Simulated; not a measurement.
# O2Cu2Cs2, r2SCAN: a self-consistent calculation at fixed positions

Program: an electronic-structure code (development build), plane waves with its own PAW datasets. The cell matches entry 1536958 of the Crystallography Open Database, at 0.996 times its volume per atom.

## Input

Lengths are in Å, energies in eV and positions fractional. Keys for the starting density, mixing and convergence are left out.

```yaml
crystal:
  lattice:
    - [2.94557201, 5.11218278, 0.0]
    - [2.94557201, -5.11218278, 0.0]
    - [0.0, 0.0, -5.07922672]
  atoms:
    - { symbol: O, position: [0.8739, 0.1261, 0.75] }
    - { symbol: O, position: [0.1261, 0.8739, 0.25] }
    - { symbol: Cu, position: [0.0, 0.0, 0.0] }
    - { symbol: Cu, position: [0.0, 0.0, 0.5] }
    - { symbol: Cs, position: [0.3285, 0.6715, 0.75] }
    - { symbol: Cs, position: [0.6715, 0.3285, 0.25] }
kpoints:
  mp_grid: { grid: [4, 4, 4], shift: [0.5, 0.5, 0.5] }
magnetization:
  spin_polarized: true
scf:
  occupations: { method: fermi_dirac }
hamiltonian:
  pseudopotentials: { kind: paw }
  xc: r2scan
basis:
  ecutwfc: 500
```

## Result

- Free energy: -25772.6709 eV per cell, -4295.4451 eV per atom (its zero depends on the PAW datasets)
- Energy extrapolated to zero smearing: -25772.6708 eV per cell
- Valence electrons: 68
- k-points at the start of the run: 12
- Spin: collinear, with every site's spin moment under 0.01 μB

Electrons near each atom are the smooth valence density's integral over a sphere (radii in Å: O 0.95, Cu 1.40, Cs 1.40). The spheres may overlap, only waves up to 11 Å⁻¹ are summed, and the values aren't ionic charges.

| Atom | Electrons |
|---|---|
| O 1 | 5.69 |
| O 2 | 5.69 |
| Cu 3 | 19.31 |
| Cu 4 | 19.31 |
| Cs 5 | 6.71 |
| Cs 6 | 6.71 |

Long-wave Fourier components of the smooth valence density, as its integral over the cell times exp(-iG·r), in electrons:

| h k l | d, Å | Re | Im |
|---|---|---|---|
| 1 -1 0 | 5.112 | 27.5 | 0.00 |
| 0 1 0 | 5.104 | 36.6 | 0.00 |
| 1 0 0 | 5.104 | 36.6 | 0.00 |
| 1 -1 1 | 3.603 | -17.0 | 0.00 |
| 1 -1 -1 | 3.603 | 17.0 | 0.00 |
| 0 1 1 | 3.600 | -0.05 | 0.00 |
| 0 1 -1 | 3.600 | 0.05 | 0.00 |
| 1 0 1 | 3.600 | 0.05 | 0.00 |
| 1 0 -1 | 3.600 | -0.05 | 0.00 |
| 1 -2 0 | 2.950 | 28.1 | 0.00 |
| 2 -1 0 | 2.950 | 28.1 | 0.00 |
| 1 1 0 | 2.946 | 43.4 | 0.00 |
| 2 -2 0 | 2.556 | 17.3 | 0.00 |
| 0 2 0 | 2.552 | 24.4 | 0.00 |

This state isn't known to be the ground state.
